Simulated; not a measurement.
# O8InH2Rb, a composed functional: a self-consistent calculation at fixed positions

Program: an electronic-structure code (development build), plane waves with its own PAW datasets. The cell is a known structure type with other elements put in, then strained and with its atoms displaced. It was generated, and needn't be a real material.

## Input

Lengths are in Å, energies in eV and positions fractional. Keys for the starting density, mixing and convergence are left out.

```yaml
crystal:
  lattice:
    - [5.553506, 0.023683, 0.005304]
    - [-2.756243, 4.821839, 0.014561]
    - [0.0069, 0.025859, 7.246382]
  atoms:
    - { symbol: O, position: [0.330838, 0.672568, 0.503113] }
    - { symbol: O, position: [0.681078, 0.343945, 0.497938] }
    - { symbol: In, position: [0.995852, 0.997887, 0.993834] }
    - { symbol: H, position: [0.323391, 0.657363, 0.240178] }
    - { symbol: H, position: [0.673937, 0.347849, 0.761457] }
    - { symbol: O, position: [0.157038, 0.849918, 0.183164] }
    - { symbol: O, position: [0.172008, 0.324728, 0.194422] }
    - { symbol: O, position: [0.676173, 0.832787, 0.186464] }
    - { symbol: O, position: [0.847555, 0.145909, 0.812049] }
    - { symbol: O, position: [0.311121, 0.159868, 0.814315] }
    - { symbol: O, position: [0.846351, 0.686143, 0.814371] }
    - { symbol: Rb, position: [0.99725, 0.989753, 0.512899] }
kpoints:
  mp_grid: { grid: [4, 4, 3], shift: [0.0, 0.5, 0.0] }
magnetization:
  spin_polarized: false
scf:
  occupations: { method: fermi_dirac }
  lower_state_search: "off"
hamiltonian:
  pseudopotentials: { kind: paw }
  xc:
    exchange: { pbe: { weight: 1.0, kappa: 0.926, mu: 0.2655 } }
    correlation: pbe
basis:
  ecutwfc: 420
```

## Result

- Free energy: -13505.7292 eV per cell, -1125.4774 eV per atom (its zero depends on the PAW datasets)
- Energy extrapolated to zero smearing: -13505.2891 eV per cell
- Valence electrons: 72
- k-points at the start of the run: 24
- Spin: not polarised

Electrons near each atom are the smooth valence density's integral over a sphere (radii in Å: O 0.95, In 1.40, H 0.66, Rb 1.40). The spheres may overlap, only waves up to 11 Å⁻¹ are summed, and the values aren't ionic charges.

| Atom | Electrons |
|---|---|
| O 1 | 5.11 |
| O 2 | 5.11 |
| In 3 | 12.21 |
| H 4 | 0.37 |
| H 5 | 0.35 |
| O 6 | 5.33 |
| O 7 | 5.29 |
| O 8 | 5.31 |
| O 9 | 5.39 |
| O 10 | 5.35 |
| O 11 | 5.37 |
| Rb 12 | 7.53 |

Long-wave Fourier components of the smooth valence density, as its integral over the cell times exp(-iG·r), in electrons:

| h k l | d, Å | Re | Im |
|---|---|---|---|
| 0 0 1 | 7.246 | 5.67 | 1.05 |
| 0 1 0 | 4.833 | 17.6 | 1.20 |
| 1 0 0 | 4.833 | 18.1 | -0.02 |
| 1 -1 0 | 4.798 | 18.5 | -0.23 |
| 0 1 1 | 4.034 | 19.0 | 1.38 |
| 1 0 1 | 4.030 | 2.36 | 1.55 |
| 1 0 -1 | 4.011 | 18.5 | -1.83 |
| 0 1 -1 | 4.008 | 3.70 | -1.49 |
| 1 -1 -1 | 4.004 | 4.15 | -0.83 |
| 1 -1 1 | 3.997 | 19.2 | 1.04 |
| 0 0 2 | 3.623 | 1.63 | 0.04 |
| 0 1 2 | 2.909 | 8.70 | 0.83 |
| 1 0 2 | 2.906 | -1.09 | 1.43 |
| 1 -1 -2 | 2.894 | -2.07 | -0.99 |

This state isn't known to be the ground state.
